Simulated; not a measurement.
# CoO3La, r2SCAN: a self-consistent calculation at fixed positions

Program: an electronic-structure code (development build), plane waves with its own PAW datasets. The cell is a known structure type with other elements put in, at an estimated volume. It was generated, and needn't be a real material.

## Input

Lengths are in Å, energies in eV and positions fractional. Keys for the starting density, mixing and convergence are left out.

```yaml
crystal:
  lattice:
    - [3.89974115, 0.0, 0.0]
    - [0.0, 3.89974115, 0.0]
    - [0.0, 0.0, 3.89974115]
  atoms:
    - { symbol: Co, position: [0.0, 0.0, 0.0], spin: 4.0 }
    - { symbol: O, position: [0.5, 0.0, 0.0] }
    - { symbol: O, position: [0.0, 0.5, 0.0] }
    - { symbol: O, position: [0.0, 0.0, 0.5] }
    - { symbol: La, position: [0.5, 0.5, 0.5] }
kpoints:
  mp_grid: { grid: [5, 5, 5], shift: [0.0, 0.0, 0.0] }
magnetization:
  spin_polarized: true
scf:
  occupations: { method: fermi_dirac }
hamiltonian:
  pseudopotentials: { kind: paw }
  xc: r2scan
basis:
  ecutwfc: 500
```

## Result

- Free energy: -13106.5857 eV per cell, -2621.3171 eV per atom (its zero depends on the PAW datasets)
- Energy extrapolated to zero smearing: -13106.5607 eV per cell
- Valence electrons: 46
- k-points at the start of the run: 63 (the crystal's symmetry wasn't imposed)
- Spin: collinear
- Total spin moment of the cell: about 2.1 μB

Electrons near each atom are the smooth valence density's integral over a sphere (radii in Å: Co 1.39, O 0.95, La 1.40). The spheres may overlap, only waves up to 11 Å⁻¹ are summed, and the values aren't ionic charges. The spin moments are the program's own, from other spheres that don't overlap.

| Atom | Electrons | Spin moment, μB |
|---|---|---|
| Co 1 | 17.44 | 1.94 |
| O 2 | 5.71 | 0.02 |
| O 3 | 5.71 | 0.02 |
| O 4 | 5.71 | 0.02 |
| La 5 | 8.03 | 0.00 |

Long-wave Fourier components of the smooth valence density, as its integral over the cell times exp(-iG·r), in electrons:

| h k l | d, Å | Re | Im |
|---|---|---|---|
| 0 0 1 | 3.900 | 13.2 | 0.00 |
| 0 1 0 | 3.900 | 13.2 | 0.00 |
| 1 0 0 | 3.900 | 13.2 | 0.00 |
| 0 1 1 | 2.757 | 11.0 | 0.00 |
| 0 1 -1 | 2.757 | 11.0 | 0.00 |
| 1 0 1 | 2.757 | 11.0 | 0.00 |
| 1 0 -1 | 2.757 | 11.0 | 0.00 |
| 1 1 0 | 2.757 | 11.0 | 0.00 |
| 1 -1 0 | 2.757 | 11.0 | 0.00 |
| 1 1 1 | 2.252 | -2.23 | 0.00 |
| 1 1 -1 | 2.252 | -2.26 | 0.00 |
| 1 -1 1 | 2.252 | -2.26 | 0.00 |
| 1 -1 -1 | 2.252 | -2.26 | 0.00 |
| 0 0 2 | 1.950 | 19.3 | 0.00 |

This state isn't known to be the ground state.
